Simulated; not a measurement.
# Sc4Pt6Si4, r2SCAN: a self-consistent calculation at fixed positions

Program: an electronic-structure code (development build), plane waves with its own PAW datasets. The cell is strained, with displaced atoms. It was generated, and needn't be a real material.

## Input

Lengths are in Å, energies in eV and positions fractional. Keys for the starting density, mixing and convergence are left out.

```yaml
crystal:
  lattice:
    - [6.363981, 0.076776, -0.103375]
    - [0.104971, 8.694078, 0.108142]
    - [-0.065658, 0.050237, 4.093537]
  atoms:
    - { symbol: Sc, position: [0.394675, 0.168866, 0.999456] }
    - { symbol: Sc, position: [0.608625, 0.826595, 0.999494] }
    - { symbol: Sc, position: [0.893981, 0.329577, 0.002266] }
    - { symbol: Sc, position: [0.103631, 0.673177, 0.996601] }
    - { symbol: Pt, position: [0.192721, 0.41253, 0.496643] }
    - { symbol: Pt, position: [0.812827, 0.580238, 0.498922] }
    - { symbol: Pt, position: [0.688429, 0.088837, 0.492182] }
    - { symbol: Pt, position: [0.305937, 0.913682, 0.499719] }
    - { symbol: Pt, position: [0.0065, 0.998381, 0.998051] }
    - { symbol: Pt, position: [0.504917, 0.5036, 0.007649] }
    - { symbol: Si, position: [0.079506, 0.148347, 0.503501] }
    - { symbol: Si, position: [0.921553, 0.84981, 0.486744] }
    - { symbol: Si, position: [0.573241, 0.351797, 0.485704] }
    - { symbol: Si, position: [0.419066, 0.652764, 0.499621] }
kpoints:
  mp_grid: { grid: [3, 2, 5], shift: [0.0, 0.0, 0.5] }
magnetization:
  spin_polarized: false
scf:
  occupations: { method: fermi_dirac }
  lower_state_search: "off"
hamiltonian:
  pseudopotentials: { kind: paw }
  xc: r2scan
basis:
  ecutwfc: 500
```

## Result

- Free energy: -86356.9647 eV per cell, -6168.3546 eV per atom (its zero depends on the PAW datasets)
- Energy extrapolated to zero smearing: -86356.9138 eV per cell
- Valence electrons: 168
- k-points at the start of the run: 16
- Spin: not polarised

Electrons near each atom are the smooth valence density's integral over a sphere (radii in Å: Sc 1.40, Pt 1.40, Si 1.40). The spheres may overlap, only waves up to 11 Å⁻¹ are summed, and the values aren't ionic charges.

| Atom | Electrons |
|---|---|
| Sc 1 | 9.54 |
| Sc 2 | 9.53 |
| Sc 3 | 9.54 |
| Sc 4 | 9.55 |
| Pt 5 | 17.20 |
| Pt 6 | 17.18 |
| Pt 7 | 17.19 |
| Pt 8 | 17.24 |
| Pt 9 | 17.30 |
| Pt 10 | 17.32 |
| Si 11 | 3.91 |
| Si 12 | 3.88 |
| Si 13 | 3.99 |
| Si 14 | 3.90 |

Long-wave Fourier components of the smooth valence density, as its integral over the cell times exp(-iG·r), in electrons:

| h k l | d, Å | Re | Im |
|---|---|---|---|
| 0 1 0 | 8.690 | -0.28 | -0.04 |
| 1 0 0 | 6.360 | 0.36 | -0.45 |
| 1 1 0 | 5.194 | 3.88 | -1.36 |
| 1 -1 0 | 5.073 | 2.94 | -2.04 |
| 0 2 0 | 4.345 | 33.9 | 0.00 |
| 0 0 1 | 4.091 | -3.90 | -1.77 |
| 0 1 1 | 3.738 | -0.27 | 1.79 |
| 0 1 -1 | 3.666 | 0.98 | 0.66 |
| 1 2 0 | 3.630 | 24.0 | 1.54 |
| 1 -2 0 | 3.547 | -22.9 | -1.17 |
| 1 0 -1 | 3.493 | -0.74 | -0.43 |
| 1 0 1 | 3.390 | 0.65 | 1.36 |
| 1 -1 -1 | 3.250 | 25.5 | -0.20 |
| 1 1 -1 | 3.232 | 24.1 | -0.56 |

This state isn't known to be the ground state.
